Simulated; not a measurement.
# GeO4, r2SCAN: a self-consistent calculation at fixed positions

Program: an electronic-structure code (development build), plane waves with its own PAW datasets. The system is an isolated atom, molecule or cluster in a periodic box.

## Input

Lengths are in Å, energies in eV and positions fractional. Keys for the starting density, mixing and convergence are left out.

```yaml
crystal:
  lattice:
    - [10.58991, 0.0, 0.0]
    - [0.0, 10.58991, 0.0]
    - [0.0, 0.0, 10.58991]
  atoms:
    - { symbol: Ge, position: [0.5, 0.5, 0.5], spin: 0.4 }
    - { symbol: O, position: [0.583301655, 0.583301655, 0.583301655], spin: 0.4 }
    - { symbol: O, position: [0.583301655, 0.416698345, 0.416698345], spin: 0.4 }
    - { symbol: O, position: [0.416698345, 0.583301655, 0.416698345], spin: 0.4 }
    - { symbol: O, position: [0.416698345, 0.416698345, 0.583301655], spin: 0.4 }
kpoints:
  mp_grid: { grid: [1, 1, 1], shift: [0.0, 0.0, 0.0] }
magnetization:
  spin_polarized: true
scf:
  occupations: { method: gaussian, width: 0.0113 }
hamiltonian:
  pseudopotentials: { kind: paw }
  xc: r2scan
basis:
  ecutwfc: 500
```

## Result

- Free energy: -6559.9692 eV per cell, -1311.9938 eV per atom (its zero depends on the PAW datasets)
- Energy extrapolated to zero smearing: -6559.9692 eV per cell
- Valence electrons: 38
- k-points at the start of the run: 1 (the crystal's symmetry wasn't imposed)
- Spin: collinear
- Total spin moment of the cell: about 4.0 μB

Electrons near each atom are the smooth valence density's integral over a sphere (radii in Å: Ge 1.40, O 0.95). The spheres may overlap, only waves up to 11 Å⁻¹ are summed, and the values aren't ionic charges. The spin moments are the program's own, from other spheres that don't overlap.

| Atom | Electrons | Spin moment, μB |
|---|---|---|
| Ge 1 | 18.74 | 0.02 |
| O 2 | 5.68 | 0.71 |
| O 3 | 5.68 | 0.71 |
| O 4 | 5.68 | 0.71 |
| O 5 | 5.68 | 0.71 |

Long-wave Fourier components of the smooth valence density, as its integral over the cell times exp(-iG·r), in electrons:

| h k l | d, Å | Re | Im |
|---|---|---|---|
| 0 0 1 | 10.590 | -33.6 | 0.00 |
| 0 1 0 | 10.590 | -33.6 | 0.00 |
| 1 0 0 | 10.590 | -33.6 | 0.00 |
| 0 1 1 | 7.488 | 29.9 | -0.02 |
| 0 1 -1 | 7.488 | 29.9 | 0.02 |
| 1 0 1 | 7.488 | 29.9 | 0.02 |
| 1 0 -1 | 7.488 | 29.9 | -0.02 |
| 1 1 0 | 7.488 | 29.9 | 0.00 |
| 1 -1 0 | 7.488 | 29.9 | 0.00 |
| 1 1 1 | 6.114 | -26.7 | -2.91 |
| 1 1 -1 | 6.114 | -26.7 | 2.91 |
| 1 -1 1 | 6.114 | -26.7 | 2.91 |
| 1 -1 -1 | 6.114 | -26.7 | -2.91 |
| 0 0 2 | 5.295 | 22.7 | 0.00 |

This state isn't known to be the ground state.
